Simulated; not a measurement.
# Pb8Si4, PBE with spin-orbit coupling: a self-consistent calculation at fixed positions

Program: an electronic-structure code (development build), plane waves with its own PAW datasets. The cell is a known structure type with other elements put in, then strained and with its atoms displaced. It was generated, and needn't be a real material.

## Input

Lengths are in Å, energies in eV and positions fractional. Keys for the starting density, mixing and convergence are left out.

```yaml
crystal:
  lattice:
    - [6.527228, -0.018487, 0.036538]
    - [-0.018487, 6.603706, -0.114087]
    - [0.036538, -0.114087, 6.640321]
  atoms:
    - { symbol: Pb, position: [0.37527, 0.38579, 0.425963] }
    - { symbol: Pb, position: [0.122858, 0.609422, 0.87003] }
    - { symbol: Pb, position: [0.866839, 0.138772, 0.640155] }
    - { symbol: Pb, position: [0.595081, 0.895148, 0.122322] }
    - { symbol: Pb, position: [0.617071, 0.63978, 0.60486] }
    - { symbol: Pb, position: [0.884619, 0.38433, 0.09249] }
    - { symbol: Pb, position: [0.118477, 0.868475, 0.407359] }
    - { symbol: Pb, position: [0.363977, 0.117346, 0.901958] }
    - { symbol: Si, position: [0.008636, 0.967414, 0.988937] }
    - { symbol: Si, position: [0.522665, 0.975734, 0.467576] }
    - { symbol: Si, position: [0.537573, 0.542227, 0.953152] }
    - { symbol: Si, position: [0.028612, 0.517062, 0.503344] }
kpoints:
  mp_grid: { grid: [3, 3, 3], shift: [0.0, 0.0, 0.5] }
magnetization:
  noncollinear: true
  spin_orbit: true
scf:
  occupations: { method: cold, width: 0.1598 }
hamiltonian:
  pseudopotentials: { kind: paw_fr }
  xc: pbe
basis:
  ecutwfc: 420
```

## Result

- Free energy: -98094.1286 eV per cell, -8174.5107 eV per atom (its zero depends on the PAW datasets)
- Energy extrapolated to zero smearing: -98094.1266 eV per cell
- Valence electrons: 128
- k-points at the start of the run: 14
- Spin: spinor wavefunctions, with every site's spin moment under 0.01 μB

Electrons near each atom are the smooth valence density's integral over a sphere (radii in Å: Pb 1.40, Si 1.40). The spheres may overlap, only waves up to 11 Å⁻¹ are summed, and the values aren't ionic charges.

| Atom | Electrons |
|---|---|
| Pb 1 | 12.28 |
| Pb 2 | 12.35 |
| Pb 3 | 12.17 |
| Pb 4 | 12.42 |
| Pb 5 | 12.43 |
| Pb 6 | 12.20 |
| Pb 7 | 12.23 |
| Pb 8 | 12.22 |
| Si 9 | 3.31 |
| Si 10 | 3.52 |
| Si 11 | 3.37 |
| Si 12 | 3.52 |

Long-wave Fourier components of the smooth valence density, as its integral over the cell times exp(-iG·r), in electrons:

| h k l | d, Å | Re | Im |
|---|---|---|---|
| 0 0 1 | 6.637 | -1.30 | 5.94 |
| 0 1 0 | 6.601 | -0.69 | 2.13 |
| 1 0 0 | 6.527 | -0.68 | -1.90 |
| 0 1 -1 | 4.763 | 0.43 | -0.25 |
| 1 0 1 | 4.679 | 2.05 | 4.11 |
| 1 -1 0 | 4.654 | -4.51 | 2.78 |
| 1 1 0 | 4.629 | -2.30 | -1.51 |
| 1 0 -1 | 4.628 | 1.63 | -1.87 |
| 0 1 1 | 4.602 | 4.56 | -6.63 |
| 1 -1 1 | 3.869 | -25.4 | 0.52 |
| 1 1 -1 | 3.826 | -21.9 | -8.49 |
| 1 1 1 | 3.768 | -23.4 | -1.65 |
| 1 -1 -1 | 3.754 | -21.8 | -3.25 |
| 0 0 2 | 3.318 | 19.7 | -0.19 |

This state isn't known to be the ground state.
